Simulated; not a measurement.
# Re16Ti16, a composed functional: a self-consistent calculation at fixed positions

Program: an electronic-structure code (development build), plane waves with its own PAW datasets. The cell is a slab in vacuum. It was generated, and needn't be a real material.

## Input

Lengths are in Å, energies in eV and positions fractional. Keys for the starting density, mixing and convergence are left out.

```yaml
crystal:
  lattice:
    - [3.131645, 0.0, 0.0]
    - [-0.000475, -4.427289, 0.0]
    - [0.0, 0.0, 47.772513]
  atoms:
    - { symbol: Re, position: [0.017135, 0.751745, 0.023381] }
    - { symbol: Re, position: [0.034809, 0.256624, 0.069768] }
    - { symbol: Re, position: [0.99368, 0.723638, 0.118612] }
    - { symbol: Re, position: [0.994435, 0.250338, 0.162142] }
    - { symbol: Re, position: [0.007272, 0.740705, 0.208899] }
    - { symbol: Re, position: [0.98369, 0.210773, 0.255192] }
    - { symbol: Re, position: [0.02189, 0.718851, 0.30021] }
    - { symbol: Re, position: [0.004509, 0.230644, 0.347438] }
    - { symbol: Re, position: [0.036944, 0.692139, 0.395708] }
    - { symbol: Re, position: [0.972763, 0.223651, 0.439684] }
    - { symbol: Re, position: [0.988377, 0.719129, 0.486433] }
    - { symbol: Re, position: [0.975381, 0.213613, 0.532623] }
    - { symbol: Re, position: [0.98858, 0.695325, 0.579106] }
    - { symbol: Re, position: [0.971884, 0.192166, 0.626872] }
    - { symbol: Re, position: [0.990877, 0.706304, 0.672448] }
    - { symbol: Re, position: [0.968233, 0.198177, 0.71988] }
    - { symbol: Ti, position: [0.487849, 0.260177, 0.023818] }
    - { symbol: Ti, position: [0.518887, 0.718259, 0.070544] }
    - { symbol: Ti, position: [0.508099, 0.275415, 0.115228] }
    - { symbol: Ti, position: [0.506937, 0.746735, 0.16255] }
    - { symbol: Ti, position: [0.485869, 0.22493, 0.209476] }
    - { symbol: Ti, position: [0.474668, 0.721261, 0.253926] }
    - { symbol: Ti, position: [0.49826, 0.227184, 0.300982] }
    - { symbol: Ti, position: [0.472589, 0.711868, 0.349762] }
    - { symbol: Ti, position: [0.49756, 0.205623, 0.393435] }
    - { symbol: Ti, position: [0.507547, 0.708908, 0.442555] }
    - { symbol: Ti, position: [0.491832, 0.211111, 0.486197] }
    - { symbol: Ti, position: [0.472045, 0.705016, 0.530547] }
    - { symbol: Ti, position: [0.48613, 0.212644, 0.578063] }
    - { symbol: Ti, position: [0.480624, 0.707386, 0.625508] }
    - { symbol: Ti, position: [0.496151, 0.187191, 0.67201] }
    - { symbol: Ti, position: [0.493033, 0.693748, 0.717259] }
kpoints:
  mp_grid: { grid: [6, 4, 1], shift: [0.0, 0.0, 0.0] }
magnetization:
  spin_polarized: false
scf:
  occupations: { method: gaussian, width: 0.0811 }
  lower_state_search: "off"
hamiltonian:
  pseudopotentials: { kind: paw }
  xc: { exchange: b88, correlation: pbe }
basis:
  ecutwfc: 420
```

## Result

- Free energy: -214584.0746 eV per cell, -6705.7523 eV per atom (its zero depends on the PAW datasets)
- Energy extrapolated to zero smearing: -214584.0286 eV per cell
- Valence electrons: 432
- k-points at the start of the run: 14
- Spin: not polarised

Electrons near each atom are the smooth valence density's integral over a sphere (radii in Å: Re 1.40, Ti 1.40). The spheres may overlap, only waves up to 11 Å⁻¹ are summed, and the values aren't ionic charges.

| Atom | Electrons |
|---|---|
| Re 1 | 13.56 |
| Re 2 | 13.79 |
| Re 3 | 13.82 |
| Re 4 | 13.72 |
| Re 5 | 13.78 |
| Re 6 | 13.77 |
| Re 7 | 13.70 |
| Re 8 | 13.74 |
| Re 9 | 13.76 |
| Re 10 | 13.76 |
| Re 11 | 13.85 |
| Re 12 | 13.76 |
| Re 13 | 13.70 |
| Re 14 | 13.72 |
| Re 15 | 13.76 |
| Re 16 | 13.53 |
| Ti 17 | 11.08 |
| Ti 18 | 11.29 |
| Ti 19 | 11.40 |
| Ti 20 | 11.38 |
| Ti 21 | 11.32 |
| Ti 22 | 11.37 |
| Ti 23 | 11.31 |
| Ti 24 | 11.27 |
| Ti 25 | 11.33 |
| Ti 26 | 11.39 |
| Ti 27 | 11.33 |
| Ti 28 | 11.33 |
| Ti 29 | 11.27 |
| Ti 30 | 11.28 |
| Ti 31 | 11.31 |
| Ti 32 | 11.11 |

Long-wave Fourier components of the smooth valence density, as its integral over the cell times exp(-iG·r), in electrons:

| h k l | d, Å | Re | Im |
|---|---|---|---|
| 0 0 1 | 47.773 | -93.0 | -98.1 |
| 0 0 2 | 23.886 | 4.76 | -92.6 |
| 0 0 3 | 15.924 | 28.4 | -27.1 |
| 0 0 4 | 11.943 | -3.30 | 1.96 |
| 0 0 5 | 9.555 | -19.5 | -25.3 |
| 0 0 6 | 7.962 | 5.27 | -30.8 |
| 0 0 7 | 6.825 | 12.5 | -7.28 |
| 0 0 8 | 5.972 | -2.77 | -2.82 |
| 0 0 9 | 5.308 | -11.2 | -18.5 |
| 0 0 10 | 4.777 | 3.01 | -19.6 |
| 0 1 0 | 4.427 | -7.35 | -0.42 |
| 0 1 1 | 4.408 | -2.24 | 6.34 |
| 0 1 -1 | 4.408 | -2.84 | -4.38 |
| 0 1 2 | 4.353 | -4.04 | 3.17 |

This state isn't known to be the ground state.
